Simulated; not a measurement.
# Pb2Ag2Br2O2, PBE: a self-consistent calculation at fixed positions

Program: an electronic-structure code (development build), plane waves with its own PAW datasets. The cell is strained, with displaced atoms. It was generated, and needn't be a real material.

## Input

Lengths are in Å, energies in eV and positions fractional. Keys for the starting density, mixing and convergence are left out.

```yaml
crystal:
  lattice:
    - [4.044392, 0.011979, 0.00724]
    - [0.011979, 4.083913, -0.022903]
    - [0.020133, -0.063686, 11.414789]
  atoms:
    - { symbol: Pb, position: [0.255057, 0.267491, 0.868807] }
    - { symbol: Pb, position: [0.74781, 0.711696, 0.143286] }
    - { symbol: Ag, position: [0.229374, 0.279585, 0.317524] }
    - { symbol: Ag, position: [0.780315, 0.772836, 0.652378] }
    - { symbol: Br, position: [0.266887, 0.177218, 0.602657] }
    - { symbol: Br, position: [0.755615, 0.733711, 0.404579] }
    - { symbol: O, position: [0.78596, 0.204393, 0.989711] }
    - { symbol: O, position: [0.240758, 0.786282, 0.995489] }
kpoints:
  mp_grid: { grid: [5, 5, 2], shift: [0.0, 0.5, 0.5] }
magnetization:
  spin_polarized: false
scf:
  occupations: { method: fermi_dirac }
  lower_state_search: "off"
hamiltonian:
  pseudopotentials: { kind: paw }
  xc: pbe
basis:
  ecutwfc: 420
```

## Result

- Free energy: -45692.1024 eV per cell, -5711.5128 eV per atom (its zero depends on the PAW datasets)
- Energy extrapolated to zero smearing: -45692.0418 eV per cell
- Valence electrons: 92
- k-points at the start of the run: 25
- Spin: not polarised

Electrons near each atom are the smooth valence density's integral over a sphere (radii in Å: Pb 1.40, Ag 1.40, Br 1.40, O 0.95). The spheres may overlap, only waves up to 11 Å⁻¹ are summed, and the values aren't ionic charges.

| Atom | Electrons |
|---|---|
| Pb 1 | 11.85 |
| Pb 2 | 11.78 |
| Ag 3 | 17.81 |
| Ag 4 | 17.88 |
| Br 5 | 6.10 |
| Br 6 | 6.06 |
| O 7 | 5.43 |
| O 8 | 5.42 |

Long-wave Fourier components of the smooth valence density, as its integral over the cell times exp(-iG·r), in electrons:

| h k l | d, Å | Re | Im |
|---|---|---|---|
| 0 0 1 | 11.414 | 0.25 | -1.57 |
| 0 0 2 | 5.707 | -5.29 | -2.03 |
| 0 1 0 | 4.084 | 0.15 | 0.35 |
| 1 0 0 | 4.044 | 5.47 | -0.28 |
| 0 1 -1 | 3.859 | 5.75 | -10.1 |
| 0 1 1 | 3.831 | -7.09 | 3.19 |
| 1 0 1 | 3.816 | -7.34 | -2.91 |
| 1 0 -1 | 3.808 | 5.34 | -3.20 |
| 0 0 3 | 3.805 | 24.9 | 11.2 |
| 0 1 -2 | 3.339 | -28.5 | 7.92 |
| 1 0 2 | 3.305 | 31.1 | 2.70 |
| 0 1 2 | 3.304 | 36.8 | -0.62 |
| 1 0 -2 | 3.294 | -32.5 | 4.00 |
| 1 1 0 | 2.882 | -34.4 | 2.42 |

This state isn't known to be the ground state.
